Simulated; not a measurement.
# Sc2Fe2O6, r2SCAN: a self-consistent calculation at fixed positions

Program: an electronic-structure code (development build), plane waves with its own PAW datasets. The cell matches entry 4122825 of the Crystallography Open Database, at 1.041 times its volume per atom.

## Input

Lengths are in Å, energies in eV and positions fractional. Keys for the starting density, mixing and convergence are left out.

```yaml
crystal:
  lattice:
    - [2.633428, 4.561229, 0.0]
    - [-2.633428, 4.561229, 0.0]
    - [0.0, -3.040816, 4.708052]
  atoms:
    - { symbol: Sc, position: [0.2105, 0.2105, 0.6315] }
    - { symbol: Sc, position: [0.7105, 0.7105, 0.1315] }
    - { symbol: Fe, position: [0.0, 0.0, 0.0] }
    - { symbol: Fe, position: [0.5, 0.5, 0.5] }
    - { symbol: O, position: [0.1205, 0.3997, 0.3135] }
    - { symbol: O, position: [0.7933, 0.1205, 0.3135] }
    - { symbol: O, position: [0.3997, 0.7933, 0.3135] }
    - { symbol: O, position: [0.2933, 0.8997, 0.8135] }
    - { symbol: O, position: [0.8997, 0.6205, 0.8135] }
    - { symbol: O, position: [0.6205, 0.2933, 0.8135] }
kpoints:
  mp_grid: { grid: [4, 4, 4], shift: [0.0, 0.0, 0.5] }
magnetization:
  spin_polarized: false
scf:
  occupations: { method: fermi_dirac }
  lower_state_search: "off"
hamiltonian:
  pseudopotentials: { kind: paw }
  xc: r2scan
basis:
  ecutwfc: 500
```

## Result

- Free energy: -16672.0076 eV per cell, -1667.2008 eV per atom (its zero depends on the PAW datasets)
- Energy extrapolated to zero smearing: -16671.8107 eV per cell
- Valence electrons: 90
- k-points at the start of the run: 10
- Spin: not polarised

Electrons near each atom are the smooth valence density's integral over a sphere (radii in Å: Sc 1.40, Fe 1.40, O 0.95). The spheres may overlap, only waves up to 11 Å⁻¹ are summed, and the values aren't ionic charges.

| Atom | Electrons |
|---|---|
| Sc 1 | 9.89 |
| Sc 2 | 9.89 |
| Fe 3 | 15.80 |
| Fe 4 | 15.80 |
| O 5 | 5.70 |
| O 6 | 5.70 |
| O 7 | 5.70 |
| O 8 | 5.70 |
| O 9 | 5.70 |
| O 10 | 5.70 |

Long-wave Fourier components of the smooth valence density, as its integral over the cell times exp(-iG·r), in electrons:

| h k l | d, Å | Re | Im |
|---|---|---|---|
| 0 1 -1 | 3.832 | 14.4 | 10.1 |
| 1 0 -1 | 3.832 | 14.4 | 10.1 |
| 1 1 0 | 3.832 | 14.4 | -10.1 |
| 0 1 1 | 2.792 | 24.9 | 9.48 |
| 1 0 1 | 2.792 | 24.9 | 9.48 |
| 1 1 -2 | 2.792 | 24.9 | -9.48 |
| 1 2 -1 | 2.633 | 20.3 | 0.00 |
| 1 -1 0 | 2.633 | 20.3 | 0.00 |
| 2 1 -1 | 2.633 | 20.3 | 0.00 |
| 0 0 2 | 2.354 | 3.10 | 5.92 |
| 1 2 0 | 2.298 | 16.5 | -6.96 |
| 1 -1 1 | 2.298 | 16.5 | -6.96 |
| 1 -1 -1 | 2.298 | -16.5 | -6.96 |
| 2 1 0 | 2.298 | -16.5 | 6.96 |

This state isn't known to be the ground state.
